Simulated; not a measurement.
# Se6Si2Bi2, r2SCAN: a self-consistent calculation at fixed positions

Program: an electronic-structure code (development build), plane waves with its own PAW datasets. The cell is a known structure type with other elements put in, at an estimated volume, with no exact symmetry. It was generated, and needn't be a real material.

## Input

Lengths are in Å, energies in eV and positions fractional. Keys for the starting density, mixing and convergence are left out.

```yaml
crystal:
  lattice:
    - [-2.63977481, -0.00663386, 6.57180113]
    - [6.131877, 0.13433365, 0.18291933]
    - [1.87795179, 6.64367665, 3.42950745]
  atoms:
    - { symbol: Se, position: [0.082691, 0.099622, 0.861756] }
    - { symbol: Se, position: [0.93945, 0.46261, 0.13502] }
    - { symbol: Si, position: [0.722182, 0.800487, 0.051881] }
    - { symbol: Si, position: [0.773644, 0.355659, 0.946484] }
    - { symbol: Se, position: [0.518017, 0.964056, 0.10307] }
    - { symbol: Se, position: [0.625187, 0.562262, 0.895601] }
    - { symbol: Se, position: [0.697376, 0.576678, 0.330908] }
    - { symbol: Se, position: [0.030095, 0.41692, 0.665597] }
    - { symbol: Bi, position: [0.111246, 0.089846, 0.348747] }
    - { symbol: Bi, position: [0.471208, 0.937382, 0.646274] }
kpoints:
  mp_grid: { grid: [3, 4, 3], shift: [0.5, 0.5, 0.5] }
magnetization:
  spin_polarized: false
scf:
  occupations: { method: fermi_dirac }
  lower_state_search: "off"
hamiltonian:
  pseudopotentials: { kind: paw }
  xc: r2scan
basis:
  ecutwfc: 500
```

## Result

- Free energy: -58964.7869 eV per cell, -5896.4787 eV per atom (its zero depends on the PAW datasets)
- Energy extrapolated to zero smearing: -58964.6769 eV per cell
- Valence electrons: 134
- k-points at the start of the run: 18
- Spin: not polarised

Electrons near each atom are the smooth valence density's integral over a sphere (radii in Å: Se 1.40, Si 1.40, Bi 1.40). The spheres may overlap, only waves up to 11 Å⁻¹ are summed, and the values aren't ionic charges.

| Atom | Electrons |
|---|---|
| Se 1 | 15.17 |
| Se 2 | 15.18 |
| Si 3 | 4.50 |
| Si 4 | 4.74 |
| Se 5 | 15.54 |
| Se 6 | 15.56 |
| Se 7 | 15.22 |
| Se 8 | 15.18 |
| Bi 9 | 12.64 |
| Bi 10 | 12.62 |

Long-wave Fourier components of the smooth valence density, as its integral over the cell times exp(-iG·r), in electrons:

| h k l | d, Å | Re | Im |
|---|---|---|---|
| 0 0 1 | 6.575 | 18.1 | -0.08 |
| 1 0 1 | 5.967 | 7.99 | 15.2 |
| 1 0 0 | 5.898 | 7.99 | 16.0 |
| 1 -1 0 | 5.361 | -0.47 | -0.90 |
| 0 1 1 | 5.360 | 4.45 | 3.81 |
| 0 1 0 | 5.187 | -5.65 | -4.76 |
| 1 -1 -1 | 4.217 | 14.2 | -1.01 |
| 1 -1 1 | 4.096 | -13.7 | -1.62 |
| 1 1 1 | 3.756 | -0.51 | -1.12 |
| 1 0 2 | 3.684 | -16.6 | 7.88 |
| 1 0 -1 | 3.635 | -16.8 | 7.69 |
| 0 1 2 | 3.564 | 7.83 | 1.69 |
| 0 1 -1 | 3.414 | -6.52 | -1.93 |
| 2 -1 0 | 3.335 | 18.4 | 7.90 |

This state isn't known to be the ground state.
